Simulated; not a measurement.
# MnSe, HSE06: a self-consistent calculation at fixed positions

Program: an electronic-structure code (development build), plane waves with its own PAW datasets. The cell matches entry 1010116 of the Crystallography Open Database, at 0.981 times its volume per atom.

## Input

Lengths are in Å, energies in eV and positions fractional. Keys for the starting density, mixing and convergence are left out.

```yaml
crystal:
  lattice:
    - [0.0, 2.702867, 2.702867]
    - [2.702867, 0.0, 2.702867]
    - [2.702867, 2.702867, 0.0]
  atoms:
    - { symbol: Mn, position: [0.0, 0.0, 0.0], spin: 4.5 }
    - { symbol: Se, position: [0.5, 0.5, 0.5], spin: 0.0 }
kpoints:
  mp_grid: { grid: [6, 6, 6], shift: [0, 0, 0] }
magnetization:
  spin_polarized: true
scf:
  occupations: { method: fermi_dirac, width: 0.0128 }
hamiltonian:
  pseudopotentials: { kind: paw }
  xc: hse06
basis:
  ecutwfc: 420
```

## Result

- Free energy: -9370.5045 eV per cell, -4685.2523 eV per atom (its zero depends on the PAW datasets)
- Energy extrapolated to zero smearing: -9370.5045 eV per cell
- Valence electrons: 31
- k-points at the start of the run: 16
- Spin: collinear
- Total spin moment of the cell: about 5.0 μB

Electrons near each atom are the smooth valence density's integral over a sphere (radii in Å: Mn 1.40, Se 1.40). The spheres may overlap, only waves up to 11 Å⁻¹ are summed, and the values aren't ionic charges. The spin moments are the program's own, from other spheres that don't overlap.

| Atom | Electrons | Spin moment, μB |
|---|---|---|
| Mn 1 | 13.89 | 4.56 |
| Se 2 | 15.25 | 0.13 |

Long-wave Fourier components of the smooth valence density, as its integral over the cell times exp(-iG·r), in electrons:

| h k l | d, Å | Re | Im |
|---|---|---|---|
| 0 0 1 | 3.121 | -0.70 | 0.00 |
| 0 1 0 | 3.121 | -0.70 | 0.00 |
| 1 0 0 | 3.121 | -0.70 | 0.00 |
| 1 1 1 | 3.121 | -0.70 | 0.00 |
| 0 1 1 | 2.703 | 19.8 | 0.00 |
| 1 0 1 | 2.703 | 19.8 | 0.00 |
| 1 1 0 | 2.703 | 19.8 | 0.00 |
| 0 1 -1 | 1.911 | 14.6 | 0.00 |
| 1 0 -1 | 1.911 | 14.6 | 0.00 |
| 1 1 2 | 1.911 | 14.6 | 0.00 |
| 1 2 1 | 1.911 | 14.6 | 0.00 |
| 1 -1 0 | 1.911 | 14.6 | 0.00 |
| 2 1 1 | 1.911 | 14.6 | 0.00 |
| 0 1 2 | 1.630 | -0.15 | 0.00 |

This state isn't known to be the ground state.
